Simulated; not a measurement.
# Tl2Ho, a composed functional: a self-consistent calculation at fixed positions

Program: an electronic-structure code (development build), plane waves with its own PAW datasets. The cell is a known structure type with other elements put in, at an estimated volume. It was generated, and needn't be a real material.

## Input

Lengths are in Å, energies in eV and positions fractional. Keys for the starting density, mixing and convergence are left out.

```yaml
crystal:
  lattice:
    - [2.4856924, 4.3053448, 0.0]
    - [-2.4856924, 4.3053448, 0.0]
    - [0.0, 0.0, 3.58544132]
  atoms:
    - { symbol: Tl, position: [0.3333, 0.3334, 0.5] }
    - { symbol: Tl, position: [0.6666, 0.6667, 0.5] }
    - { symbol: Ho, position: [0.0, 0.0, 0.0] }
kpoints:
  mp_grid: { grid: [4, 4, 5], shift: [0.0, 0.0, 0.0] }
magnetization:
  spin_polarized: false
scf:
  occupations: { method: fermi_dirac, width: 0.0401 }
  lower_state_search: "off"
hamiltonian:
  pseudopotentials: { kind: paw }
  xc: { exchange: { slater: 0.11, rpbe: 0.89 }, correlation: pbe }
basis:
  ecutwfc: 420
```

## Result

- Free energy: -34122.9825 eV per cell, -11374.3275 eV per atom (its zero depends on the PAW datasets)
- Energy extrapolated to zero smearing: -34122.8698 eV per cell
- Valence electrons: 47
- k-points at the start of the run: 21
- Spin: not polarised

Electrons near each atom are the smooth valence density's integral over a sphere (radii in Å: Tl 1.40, Ho 1.40). The spheres may overlap, only waves up to 11 Å⁻¹ are summed, and the values aren't ionic charges.

| Atom | Electrons |
|---|---|
| Tl 1 | 11.45 |
| Tl 2 | 11.45 |
| Ho 3 | 18.95 |

Long-wave Fourier components of the smooth valence density, as its integral over the cell times exp(-iG·r), in electrons:

| h k l | d, Å | Re | Im |
|---|---|---|---|
| 0 1 0 | 4.305 | 7.13 | 0.00 |
| 1 0 0 | 4.305 | 7.13 | 0.00 |
| 1 1 0 | 4.305 | 7.14 | 0.00 |
| 0 0 1 | 3.585 | -1.28 | 0.00 |
| 0 1 1 | 2.755 | 19.0 | 0.00 |
| 0 1 -1 | 2.755 | 19.0 | 0.00 |
| 1 0 1 | 2.755 | 19.0 | 0.00 |
| 1 0 -1 | 2.755 | 19.0 | 0.00 |
| 1 1 1 | 2.755 | 19.0 | 0.00 |
| 1 1 -1 | 2.755 | 19.0 | 0.00 |
| 1 -1 0 | 2.486 | 22.7 | 0.01 |
| 1 2 0 | 2.486 | 22.7 | 0.00 |
| 2 1 0 | 2.486 | 22.7 | 0.00 |
| 0 2 0 | 2.153 | 6.04 | 0.00 |

This state isn't known to be the ground state.
